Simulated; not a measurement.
# MgN2Be2, a composed functional: a self-consistent calculation at fixed positions

Program: an electronic-structure code (development build), plane waves with its own PAW datasets. The cell is a slab in vacuum. It was generated, and needn't be a real material.

## Input

Lengths are in Å, energies in eV and positions fractional. Keys for the starting density, mixing and convergence are left out.

```yaml
crystal:
  lattice:
    - [5.216566, 0.0, 0.0]
    - [0.030055, 2.957628, 0.0]
    - [0.0, 0.0, 18.83145344]
  atoms:
    - { symbol: Mg, position: [0.998171, 0.377259, 0.54862751] }
    - { symbol: "N", position: [0.265685, 0.43697, 0.46146064] }
    - { symbol: "N", position: [0.740443, 0.865907, 0.50906842] }
    - { symbol: Be, position: [0.57472, 0.377874, 0.45137249] }
    - { symbol: Be, position: [0.385513, 0.899028, 0.4880142] }
kpoints:
  mp_grid: { grid: [4, 6, 1], shift: [0.5, 0.5, 0.0] }
magnetization:
  spin_polarized: false
scf:
  occupations: { method: fermi_dirac }
  lower_state_search: "off"
hamiltonian:
  pseudopotentials: { kind: paw }
  xc: { exchange: r2scan, correlation: pbe }
efield:
  axis: 3
  dipole_correction: true
basis:
  ecutwfc: 500
```

## Result

- Free energy: -2882.0797 eV per cell, -576.4159 eV per atom (its zero depends on the PAW datasets)
- Energy extrapolated to zero smearing: -2882.0502 eV per cell
- Valence electrons: 24
- k-points at the start of the run: 12
- Spin: not polarised

Electrons near each atom are the smooth valence density's integral over a sphere (radii in Å: Mg 1.40, N 1.02, Be 1.31). The spheres may overlap, only waves up to 11 Å⁻¹ are summed, and the values aren't ionic charges.

| Atom | Electrons |
|---|---|
| Mg 1 | 9.13 |
| N 2 | 5.01 |
| N 3 | 4.77 |
| Be 4 | 2.60 |
| Be 5 | 3.35 |

Long-wave Fourier components of the smooth valence density, as the integral over the cell of the density times exp(-iG·r), in electrons:

| h k l | d, Å | Re | Im |
|---|---|---|---|
| 0 0 1 | 18.831 | -23.0 | 1.28 |
| 0 0 2 | 9.416 | 20.2 | -2.39 |
| 0 0 3 | 6.277 | -16.1 | 3.22 |
| 1 0 0 | 5.216 | 5.77 | -0.20 |
| 1 0 1 | 5.027 | -6.87 | 2.89 |
| 1 0 -1 | 5.027 | -4.01 | -2.74 |
| 0 0 4 | 4.708 | 11.5 | -3.74 |
| 1 0 2 | 4.563 | 7.18 | -4.97 |
| 1 0 -2 | 4.563 | 1.81 | 5.52 |
| 1 0 3 | 4.012 | -6.71 | 6.22 |
| 1 0 -3 | 4.012 | 0.56 | -7.78 |
| 0 0 5 | 3.766 | -6.79 | 3.93 |
| 1 0 4 | 3.495 | 5.57 | -6.59 |
| 1 0 -4 | 3.495 | -2.85 | 9.27 |

This state isn't known to be the ground state.
